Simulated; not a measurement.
# Ni, a composed functional: a self-consistent calculation at fixed positions

Program: an electronic-structure code (development build), plane waves with its own PAW datasets. The system is an isolated atom, molecule or cluster in a periodic box.

## Input

Lengths are in Å, energies in eV and positions fractional. Keys for the starting density, mixing and convergence are left out.

```yaml
crystal:
  lattice:
    - [10.080824, 0.0, 0.0]
    - [0.0, 11.081412, 0.0]
    - [0.0, 0.0, 8.764735]
  atoms:
    - { symbol: Ni, position: [0.421345, 0.150953, 0.853369] }
kpoints:
  mp_grid: { grid: [1, 1, 1], shift: [0.0, 0.0, 0.0] }
magnetization:
  spin_polarized: false
scf:
  occupations: { method: fermi_dirac, width: 0.023 }
  lower_state_search: "off"
hamiltonian:
  pseudopotentials: { kind: paw }
  xc:
    exchange: { pbe: { weight: 1.0, kappa: 0.589, mu: 0.1891 } }
    correlation: pbe
basis:
  ecutwfc: 420
```

## Result

- Free energy: -5819.0049 eV per cell, -5819.0049 eV per atom (its zero depends on the PAW datasets)
- Energy extrapolated to zero smearing: -5818.9526 eV per cell
- Valence electrons: 18
- k-points at the start of the run: 1
- Spin: not polarised

Electrons near each atom are the smooth valence density's integral over a sphere (radii in Å: Ni 1.38). The spheres may overlap, only waves up to 11 Å⁻¹ are summed, and the values aren't ionic charges.

| Atom | Electrons |
|---|---|
| Ni 1 | 16.84 |

Long-wave Fourier components of the smooth valence density, as its integral over the cell times exp(-iG·r), in electrons:

| h k l | d, Å | Re | Im |
|---|---|---|---|
| 0 1 0 | 11.081 | 10.2 | -14.2 |
| 1 0 0 | 10.081 | -15.4 | -8.27 |
| 0 0 1 | 8.765 | 10.4 | 13.7 |
| 1 1 0 | 7.457 | -15.3 | 7.47 |
| 1 -1 0 | 7.457 | -2.17 | -16.9 |
| 0 1 1 | 6.874 | 16.9 | -0.46 |
| 0 1 -1 | 6.874 | -4.97 | -16.1 |
| 1 0 1 | 6.614 | -2.60 | -16.6 |
| 1 0 -1 | 6.614 | -15.3 | 6.95 |
| 1 1 1 | 5.679 | -14.6 | -7.39 |
| 1 1 -1 | 5.679 | -3.18 | 16.1 |
| 1 -1 1 | 5.679 | 11.7 | -11.5 |
| 1 -1 -1 | 5.679 | -14.2 | -8.17 |
| 0 2 0 | 5.541 | -5.23 | -15.5 |

This state isn't known to be the ground state.
